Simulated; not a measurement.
# Tm2Ga6, r2SCAN: a self-consistent calculation at fixed positions

Program: an electronic-structure code (development build), plane waves with its own PAW datasets. The cell matches entry 1522288 of the Crystallography Open Database, at 1.024 times its volume per atom.

## Input

Lengths are in Å, energies in eV and positions fractional. Keys for the starting density, mixing and convergence are left out.

```yaml
crystal:
  lattice:
    - [4.22193048, 4.22193048, 0.0]
    - [0.0, 4.22193048, 4.22193048]
    - [4.22193048, 0.0, 4.22193048]
  atoms:
    - { symbol: Tm, position: [0.0, 0.0, 0.0], spin: 2.0 }
    - { symbol: Tm, position: [0.5, 0.5, 0.5], spin: -2.0 }
    - { symbol: Ga, position: [0.0, 0.5, 0.0] }
    - { symbol: Ga, position: [0.5, 0.0, 0.5] }
    - { symbol: Ga, position: [0.0, 0.0, 0.5] }
    - { symbol: Ga, position: [0.5, 0.5, 0.0] }
    - { symbol: Ga, position: [0.0, 0.5, 0.5] }
    - { symbol: Ga, position: [0.5, 0.0, 0.0] }
kpoints:
  mp_grid: { grid: [4, 4, 4], shift: [0.0, 0.0, 0.0] }
magnetization:
  spin_polarized: true
scf:
  occupations: { method: fermi_dirac }
hamiltonian:
  pseudopotentials: { kind: paw }
  xc: r2scan
basis:
  ecutwfc: 500
```

## Result

- Free energy: -48591.4580 eV per cell, -6073.9323 eV per atom (its zero depends on the PAW datasets)
- Energy extrapolated to zero smearing: -48591.3628 eV per cell
- Valence electrons: 124
- k-points at the start of the run: 36 (the crystal's symmetry wasn't imposed)
- Spin: collinear
- Total spin moment of the cell: about 0.0 μB

Electrons near each atom are the smooth valence density's integral over a sphere (radii in Å: Tm 1.40, Ga 1.40). The spheres may overlap, only waves up to 11 Å⁻¹ are summed, and the values aren't ionic charges. The spin moments are the program's own, from other spheres that don't overlap.

| Atom | Electrons | Spin moment, μB |
|---|---|---|
| Tm 1 | 20.86 | 1.64 |
| Tm 2 | 20.86 | -1.64 |
| Ga 3 | 11.94 | 0.00 |
| Ga 4 | 11.94 | -0.01 |
| Ga 5 | 11.94 | 0.00 |
| Ga 6 | 11.94 | 0.01 |
| Ga 7 | 11.94 | 0.00 |
| Ga 8 | 11.94 | 0.00 |

Long-wave Fourier components of the smooth valence density, as its integral over the cell times exp(-iG·r), in electrons:

| h k l | d, Å | Re | Im |
|---|---|---|---|
| 0 1 1 | 4.222 | 15.8 | 0.00 |
| 1 0 1 | 4.222 | 15.8 | 0.00 |
| 1 1 0 | 4.222 | 15.8 | 0.00 |
| 0 1 -1 | 2.985 | 13.0 | 0.00 |
| 1 0 -1 | 2.985 | 13.0 | 0.00 |
| 1 1 2 | 2.985 | 13.0 | 0.00 |
| 1 2 1 | 2.985 | 13.0 | 0.00 |
| 1 -1 0 | 2.985 | 13.0 | 0.00 |
| 2 1 1 | 2.985 | 13.0 | 0.00 |
| 0 0 2 | 2.438 | 75.1 | 0.00 |
| 0 2 0 | 2.438 | 75.2 | 0.00 |
| 2 0 0 | 2.438 | 75.1 | 0.00 |
| 2 2 2 | 2.438 | 75.1 | 0.00 |
| 0 2 2 | 2.111 | 67.4 | 0.00 |

This state isn't known to be the ground state. An open f shell has many self-consistent states, and a run often ends in a higher one.
